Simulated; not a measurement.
# Cs2WCl6Na, PBE: a self-consistent calculation at fixed positions

Program: an electronic-structure code (development build), plane waves with its own PAW datasets. The cell is a known structure type with other elements put in, at an estimated volume. It was generated, and needn't be a real material.

## Input

Lengths are in Å, energies in eV and positions fractional. Keys for the starting density, mixing and convergence are left out.

```yaml
crystal:
  lattice:
    - [0.0, 5.254146, 5.254146]
    - [5.254146, 0.0, 5.254146]
    - [5.254146, 5.254146, 0.0]
  atoms:
    - { symbol: Cs, position: [0.75, 0.75, 0.75] }
    - { symbol: Cs, position: [0.25, 0.25, 0.25] }
    - { symbol: W, position: [0.5, 0.5, 0.5] }
    - { symbol: Cl, position: [0.26496, 0.73504, 0.73504] }
    - { symbol: Cl, position: [0.73504, 0.26496, 0.73504] }
    - { symbol: Cl, position: [0.73504, 0.26496, 0.26496] }
    - { symbol: Cl, position: [0.26496, 0.73504, 0.26496] }
    - { symbol: Cl, position: [0.73504, 0.73504, 0.26496] }
    - { symbol: Cl, position: [0.26496, 0.26496, 0.73504] }
    - { symbol: Na, position: [0.0, 0.0, 0.0] }
kpoints:
  mp_grid: { grid: [3, 3, 3], shift: [0.0, 0.0, 0.0] }
magnetization:
  spin_polarized: false
scf:
  occupations: { method: fermi_dirac }
  lower_state_search: "off"
hamiltonian:
  pseudopotentials: { kind: paw }
  xc: pbe
basis:
  ecutwfc: 420
```

## Result

- Free energy: -29703.4531 eV per cell, -2970.3453 eV per atom (its zero depends on the PAW datasets)
- Energy extrapolated to zero smearing: -29703.2736 eV per cell
- Valence electrons: 83
- k-points at the start of the run: 4
- Spin: not polarised

Electrons near each atom are the smooth valence density's integral over a sphere (radii in Å: Cs 1.40, W 1.40, Cl 1.28, Na 1.40). The spheres may overlap, only waves up to 11 Å⁻¹ are summed, and the values aren't ionic charges.

| Atom | Electrons |
|---|---|
| Cs 1 | 6.68 |
| Cs 2 | 6.68 |
| W 3 | 12.24 |
| Cl 4 | 6.25 |
| Cl 5 | 6.25 |
| Cl 6 | 6.25 |
| Cl 7 | 6.25 |
| Cl 8 | 6.25 |
| Cl 9 | 6.25 |
| Na 10 | 8.24 |

Long-wave Fourier components of the smooth valence density, as its integral over the cell times exp(-iG·r), in electrons:

| h k l | d, Å | Re | Im |
|---|---|---|---|
| 0 0 1 | 6.067 | -6.95 | 0.00 |
| 0 1 0 | 6.067 | -6.95 | 0.00 |
| 1 0 0 | 6.067 | -6.95 | 0.00 |
| 1 1 1 | 6.067 | -6.95 | 0.00 |
| 0 1 1 | 5.254 | 18.2 | 0.00 |
| 1 0 1 | 5.254 | 18.2 | 0.00 |
| 1 1 0 | 5.254 | 18.2 | 0.00 |
| 0 1 -1 | 3.715 | 15.7 | 0.00 |
| 1 0 -1 | 3.715 | 15.7 | 0.00 |
| 1 1 2 | 3.715 | 15.7 | 0.00 |
| 1 2 1 | 3.715 | 15.7 | 0.00 |
| 1 -1 0 | 3.715 | 15.7 | 0.00 |
| 2 1 1 | 3.715 | 15.7 | 0.00 |
| 1 1 -1 | 3.168 | -0.24 | 0.00 |

This state isn't known to be the ground state.
